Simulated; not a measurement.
# Cl2SNd2, a composed functional: a self-consistent calculation at fixed positions

Program: an electronic-structure code (development build), plane waves with its own PAW datasets. The cell is a known structure type with other elements put in, then strained and with its atoms displaced. It was generated, and needn't be a real material.

## Input

Lengths are in Å, energies in eV and positions fractional. Keys for the starting density, mixing and convergence are left out.

```yaml
crystal:
  lattice:
    - [4.287125, -0.04165, 0.028948]
    - [-2.179632, 3.776177, -0.055435]
    - [0.049812, -0.081386, 7.369837]
  atoms:
    - { symbol: Cl, position: [0.319669, 0.654244, 0.64194] }
    - { symbol: Cl, position: [0.64397, 0.295073, 0.370354] }
    - { symbol: S, position: [0.995779, 0.974683, 0.000133] }
    - { symbol: Nd, position: [0.315881, 0.639046, 0.275749], spin: 3.0 }
    - { symbol: Nd, position: [0.697577, 0.332599, 0.727894], spin: -3.0 }
kpoints:
  mp_grid: { grid: [3, 3, 1], shift: [0, 0, 0] }
magnetization:
  spin_polarized: true
scf:
  occupations: { method: fermi_dirac }
hamiltonian:
  pseudopotentials: { kind: paw }
  xc: { preset: r2scan0, exx: 0.202 }
basis:
  ecutwfc: 500
```

## Result

The hybrid ran on the mesh above. Its free energy and density were then corrected to a 5×5×3 mesh, by adding the change that an r2SCAN run showed between the two meshes.

- Free energy: -17769.5723 eV per cell, -3553.9145 eV per atom (its zero depends on the PAW datasets)
- Valence electrons: 48
- k-points at the start of the run: 5
- Spin: collinear
- Total spin moment of the cell: about 0.0 μB

Electrons near each atom are the smooth valence density's integral over a sphere (radii in Å: Cl 1.28, S 1.32, Nd 1.40). The spheres may overlap, only waves up to 11 Å⁻¹ are summed, and the values aren't ionic charges. The spin moments are the program's own, from other spheres that don't overlap.

| Atom | Electrons | Spin moment, μB |
|---|---|---|
| Cl 1 | 6.56 | 0.01 |
| Cl 2 | 6.54 | -0.01 |
| S 3 | 5.30 | 0.00 |
| Nd 4 | 11.78 | 3.59 |
| Nd 5 | 11.82 | -3.49 |

Long-wave Fourier components of the smooth valence density, as its integral over the cell times exp(-iG·r), in electrons:

| h k l | d, Å | Re | Im |
|---|---|---|---|
| 0 0 1 | 7.368 | -6.37 | 0.35 |
| 0 1 0 | 3.754 | -9.78 | -0.87 |
| 1 -1 0 | 3.753 | -10.6 | 0.97 |
| 1 0 0 | 3.692 | -7.03 | -0.19 |
| 0 0 2 | 3.684 | -13.4 | 0.45 |
| 1 -1 1 | 3.375 | 14.8 | -2.22 |
| 0 1 -1 | 3.375 | -0.07 | 0.95 |
| 0 1 1 | 3.316 | 13.5 | 1.16 |
| 1 -1 -1 | 3.314 | 0.16 | 0.85 |
| 1 0 1 | 3.302 | -1.96 | 1.40 |
| 1 0 -1 | 3.300 | 15.5 | -0.75 |
| 1 -1 2 | 2.659 | 10.5 | -1.42 |
| 0 1 -2 | 2.659 | 6.37 | 0.19 |
| 1 0 2 | 2.609 | 4.60 | -0.57 |

This state isn't known to be the ground state. A hybrid can settle in a wrong state on a partly filled d or f shell, so these values are doubtful.
